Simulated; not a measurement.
# Sm3Ga4Li4, PBE: a self-consistent calculation at fixed positions

Program: an electronic-structure code (development build), plane waves with its own PAW datasets. The cell is a known structure type with other elements put in, then strained and with its atoms displaced. It was generated, and needn't be a real material.

## Input

Lengths are in Å, energies in eV and positions fractional. Keys for the starting density, mixing and convergence are left out.

```yaml
crystal:
  lattice:
    - [-0.004123, 6.653673, -0.020058]
    - [4.329365, -0.002659, -0.007568]
    - [2.175195, 3.347, -7.223393]
  atoms:
    - { symbol: Sm, position: [0.055031, 0.928759, 0.983682] }
    - { symbol: Sm, position: [0.384674, 0.911721, 0.260994] }
    - { symbol: Sm, position: [0.60892, 0.150548, 0.736859] }
    - { symbol: Ga, position: [0.703688, 0.470093, 0.975385] }
    - { symbol: Ga, position: [0.349185, 0.480886, 0.962859] }
    - { symbol: Ga, position: [0.202356, 0.239282, 0.579912] }
    - { symbol: Ga, position: [0.793038, 0.797419, 0.469008] }
    - { symbol: Li, position: [0.699099, 0.336739, 0.342966] }
    - { symbol: Li, position: [0.033657, 0.214761, 0.361886] }
    - { symbol: Li, position: [0.322955, 0.63185, 0.673474] }
    - { symbol: Li, position: [0.93954, 0.657427, 0.686775] }
kpoints:
  mp_grid: { grid: [3, 4, 3], shift: [0.0, 0.5, 0.0] }
magnetization:
  spin_polarized: false
scf:
  occupations: { method: fermi_dirac }
  lower_state_search: "off"
hamiltonian:
  pseudopotentials: { kind: paw }
  xc: pbe
basis:
  ecutwfc: 420
```

## Result

- Free energy: -40672.0988 eV per cell, -3697.4635 eV per atom (its zero depends on the PAW datasets)
- Energy extrapolated to zero smearing: -40670.9377 eV per cell
- Valence electrons: 112
- k-points at the start of the run: 18
- Spin: not polarised

Electrons near each atom are the smooth valence density's integral over a sphere (radii in Å: Sm 1.40, Ga 1.40, Li 1.40). The spheres may overlap, only waves up to 11 Å⁻¹ are summed, and the values aren't ionic charges.

| Atom | Electrons |
|---|---|
| Sm 1 | 13.74 |
| Sm 2 | 13.71 |
| Sm 3 | 13.84 |
| Ga 4 | 12.20 |
| Ga 5 | 12.37 |
| Ga 6 | 12.07 |
| Ga 7 | 12.15 |
| Li 8 | 2.87 |
| Li 9 | 3.21 |
| Li 10 | 3.14 |
| Li 11 | 3.27 |

Long-wave Fourier components of the smooth valence density, as its integral over the cell times exp(-iG·r), in electrons:

| h k l | d, Å | Re | Im |
|---|---|---|---|
| 0 0 1 | 7.209 | 7.58 | 10.2 |
| 1 0 1 | 6.055 | -9.61 | -4.51 |
| 1 0 0 | 6.028 | -8.44 | -2.57 |
| 0 1 1 | 4.151 | 1.71 | -5.87 |
| 0 1 0 | 4.143 | 5.58 | -2.66 |
| 1 0 2 | 3.907 | 10.1 | 0.48 |
| 1 0 -1 | 3.885 | -0.29 | -3.26 |
| 1 -1 0 | 3.631 | 13.2 | -11.4 |
| 1 1 1 | 3.627 | 13.1 | 1.31 |
| 0 0 2 | 3.605 | 19.2 | 5.52 |
| 2 0 1 | 3.327 | 28.2 | -4.92 |
| 1 1 2 | 3.248 | 6.68 | 13.0 |
| 1 -1 1 | 3.243 | -1.12 | -6.90 |
| 1 -1 -1 | 3.242 | -2.38 | -16.0 |

This state isn't known to be the ground state.
